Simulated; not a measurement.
# Sn4Sr2Cu2, a composed functional: a self-consistent calculation at fixed positions

Program: an electronic-structure code (development build), plane waves with its own PAW datasets. The cell matches entry 7221228 of the Crystallography Open Database, at 1.038 times its volume per atom.

## Input

Lengths are in Å, energies in eV and positions fractional. Keys for the starting density, mixing and convergence are left out.

```yaml
crystal:
  lattice:
    - [4.627435, 0.0, 0.0]
    - [2.313717, -9.89785, 0.0]
    - [0.0, 0.0, -4.576807]
  atoms:
    - { symbol: Sn, position: [0.042, 0.916, 0.75] }
    - { symbol: Sn, position: [0.958, 0.084, 0.25] }
    - { symbol: Sr, position: [0.391, 0.218, 0.75] }
    - { symbol: Sr, position: [0.609, 0.782, 0.25] }
    - { symbol: Sn, position: [0.751, 0.498, 0.75] }
    - { symbol: Sn, position: [0.249, 0.502, 0.25] }
    - { symbol: Cu, position: [0.174, 0.652, 0.75] }
    - { symbol: Cu, position: [0.826, 0.348, 0.25] }
kpoints:
  mp_grid: { grid: [4, 2, 4], shift: [0.5, 0.5, 0.5] }
magnetization:
  spin_polarized: false
scf:
  occupations: { method: gaussian, width: 0.2303 }
  lower_state_search: "off"
hamiltonian:
  pseudopotentials: { kind: paw }
  xc: { exchange: pbe, correlation: pbe }
basis:
  ecutwfc: 420
```

## Result

- Free energy: -44439.0162 eV per cell, -5554.8770 eV per atom (its zero depends on the PAW datasets)
- Energy extrapolated to zero smearing: -44438.9825 eV per cell
- Valence electrons: 114
- k-points at the start of the run: 8
- Spin: not polarised

Electrons near each atom are the smooth valence density's integral over a sphere (radii in Å: Sn 1.40, Sr 1.40, Cu 1.40). The spheres may overlap, only waves up to 11 Å⁻¹ are summed, and the values aren't ionic charges.

| Atom | Electrons |
|---|---|
| Sn 1 | 12.35 |
| Sn 2 | 12.35 |
| Sr 3 | 7.99 |
| Sr 4 | 7.99 |
| Sn 5 | 12.29 |
| Sn 6 | 12.29 |
| Cu 7 | 18.48 |
| Cu 8 | 18.48 |

Long-wave Fourier components of the smooth valence density, as its integral over the cell times exp(-iG·r), in electrons:

| h k l | d, Å | Re | Im |
|---|---|---|---|
| 0 1 0 | 9.898 | -21.3 | 0.00 |
| 0 2 0 | 4.949 | 8.90 | 0.00 |
| 1 0 0 | 4.506 | 25.8 | 0.00 |
| 1 1 0 | 4.506 | 25.8 | 0.00 |
| 0 1 1 | 4.154 | -24.6 | 0.00 |
| 0 1 -1 | 4.154 | 24.6 | 0.00 |
| 1 -1 0 | 3.789 | -12.9 | 0.00 |
| 1 2 0 | 3.789 | -13.0 | 0.00 |
| 0 2 1 | 3.360 | 16.8 | 0.00 |
| 0 2 -1 | 3.360 | -16.8 | 0.00 |
| 0 3 0 | 3.299 | 5.74 | 0.00 |
| 1 0 1 | 3.211 | 20.1 | 0.00 |
| 1 0 -1 | 3.211 | -20.1 | 0.00 |
| 1 1 1 | 3.211 | -20.1 | 0.00 |

This state isn't known to be the ground state.
